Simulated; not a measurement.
# PtCe, r2SCAN: a self-consistent calculation at fixed positions

Program: an electronic-structure code (development build), plane waves with its own PAW datasets. The cell is a known structure type with other elements put in, at an estimated volume. It was generated, and needn't be a real material.

## Input

Lengths are in Å, energies in eV and positions fractional. Keys for the starting density, mixing and convergence are left out.

```yaml
crystal:
  lattice:
    - [3.552786, 0.0, 0.0]
    - [0.0, 3.552786, 0.0]
    - [0.0, 0.0, 3.552786]
  atoms:
    - { symbol: Pt, position: [0.0, 0.0, 0.0] }
    - { symbol: Ce, position: [0.5, 0.5, 0.5] }
kpoints:
  mp_grid: { grid: [5, 5, 5], shift: [0.5, 0.5, 0.5] }
magnetization:
  spin_polarized: false
scf:
  occupations: { method: fermi_dirac }
  lower_state_search: standard
hamiltonian:
  pseudopotentials: { kind: paw }
  xc: r2scan
basis:
  ecutwfc: 500
```

## Result

- Free energy: -19128.5444 eV per cell, -9564.2722 eV per atom (its zero depends on the PAW datasets)
- Energy extrapolated to zero smearing: -19128.4434 eV per cell
- Valence electrons: 30
- k-points at the start of the run: 10
- Spin: not polarised

Electrons near each atom are the smooth valence density's integral over a sphere (radii in Å: Pt 1.40, Ce 1.40). The spheres may overlap, only waves up to 11 Å⁻¹ are summed, and the values aren't ionic charges.

| Atom | Electrons |
|---|---|
| Pt 1 | 17.05 |
| Ce 2 | 9.37 |

Long-wave Fourier components of the smooth valence density, as the integral over the cell of the density times exp(-iG·r), in electrons:

| h k l | d, Å | Re | Im |
|---|---|---|---|
| 0 0 1 | 3.553 | 6.71 | 0.00 |
| 0 1 0 | 3.553 | 6.71 | 0.00 |
| 1 0 0 | 3.553 | 6.71 | 0.00 |
| 0 1 1 | 2.512 | 12.1 | 0.00 |
| 0 1 -1 | 2.512 | 12.1 | 0.00 |
| 1 0 1 | 2.512 | 12.1 | 0.00 |
| 1 0 -1 | 2.512 | 12.1 | 0.00 |
| 1 1 0 | 2.512 | 12.1 | 0.00 |
| 1 -1 0 | 2.512 | 12.1 | 0.00 |
| 1 1 1 | 2.051 | 4.84 | 0.00 |
| 1 1 -1 | 2.051 | 4.84 | 0.00 |
| 1 -1 1 | 2.051 | 4.84 | 0.00 |
| 1 -1 -1 | 2.051 | 4.84 | 0.00 |
| 0 0 2 | 1.776 | 5.72 | 0.00 |

This state isn't known to be the ground state. Spin polarisation was switched off, and a magnetic state may lie much lower.
